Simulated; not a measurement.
# NdAl2Ge2, PBE: a self-consistent calculation at fixed positions

Program: an electronic-structure code (development build), plane waves with its own PAW datasets. The cell is a known structure type with other elements put in, then strained and with its atoms displaced. It was generated, and needn't be a real material.

## Input

Lengths are in Å, energies in eV and positions fractional. Keys for the starting density, mixing and convergence are left out.

```yaml
crystal:
  lattice:
    - [4.058287, -0.010005, 0.026683]
    - [-2.037808, 3.60964, -0.007653]
    - [0.041939, 0.010324, 6.490935]
  atoms:
    - { symbol: Nd, position: [0.052764, 0.081091, 0.00035] }
    - { symbol: Al, position: [0.30466, 0.611737, 0.638841] }
    - { symbol: Al, position: [0.647054, 0.371224, 0.380787] }
    - { symbol: Ge, position: [0.262795, 0.637583, 0.259259] }
    - { symbol: Ge, position: [0.628001, 0.24909, 0.72673] }
kpoints:
  mp_grid: { grid: [5, 5, 3], shift: [0.0, 0.0, 0.5] }
magnetization:
  spin_polarized: false
scf:
  occupations: { method: fermi_dirac }
  lower_state_search: "off"
hamiltonian:
  pseudopotentials: { kind: paw }
  xc: pbe
basis:
  ecutwfc: 420
```

## Result

- Free energy: -16994.8763 eV per cell, -3398.9753 eV per atom (its zero depends on the PAW datasets)
- Energy extrapolated to zero smearing: -16994.5808 eV per cell
- Valence electrons: 48
- k-points at the start of the run: 38
- Spin: not polarised

Electrons near each atom are the smooth valence density's integral over a sphere (radii in Å: Nd 1.40, Al 1.40, Ge 1.40). The spheres may overlap, only waves up to 11 Å⁻¹ are summed, and the values aren't ionic charges.

| Atom | Electrons |
|---|---|
| Nd 1 | 11.73 |
| Al 2 | 2.42 |
| Al 3 | 2.46 |
| Ge 4 | 13.44 |
| Ge 5 | 13.53 |

Long-wave Fourier components of the smooth valence density, as its integral over the cell times exp(-iG·r), in electrons:

| h k l | d, Å | Re | Im |
|---|---|---|---|
| 0 0 1 | 6.490 | 6.08 | 0.04 |
| 0 1 0 | 3.605 | -1.29 | -6.65 |
| 1 -1 0 | 3.544 | -7.90 | 1.57 |
| 1 0 0 | 3.529 | -1.61 | -5.68 |
| 0 0 2 | 3.245 | -12.7 | -1.77 |
| 0 1 1 | 3.155 | 24.0 | 4.15 |
| 0 1 -1 | 3.147 | -9.89 | -8.80 |
| 1 -1 1 | 3.123 | 21.4 | 1.67 |
| 1 0 1 | 3.117 | -8.36 | -8.71 |
| 1 -1 -1 | 3.098 | -4.64 | 2.10 |
| 1 0 -1 | 3.084 | 24.0 | 3.24 |
| 0 1 2 | 2.416 | 6.42 | -1.22 |
| 0 1 -2 | 2.408 | 12.6 | 0.10 |
| 1 -1 2 | 2.405 | 14.1 | 1.49 |

This state isn't known to be the ground state.
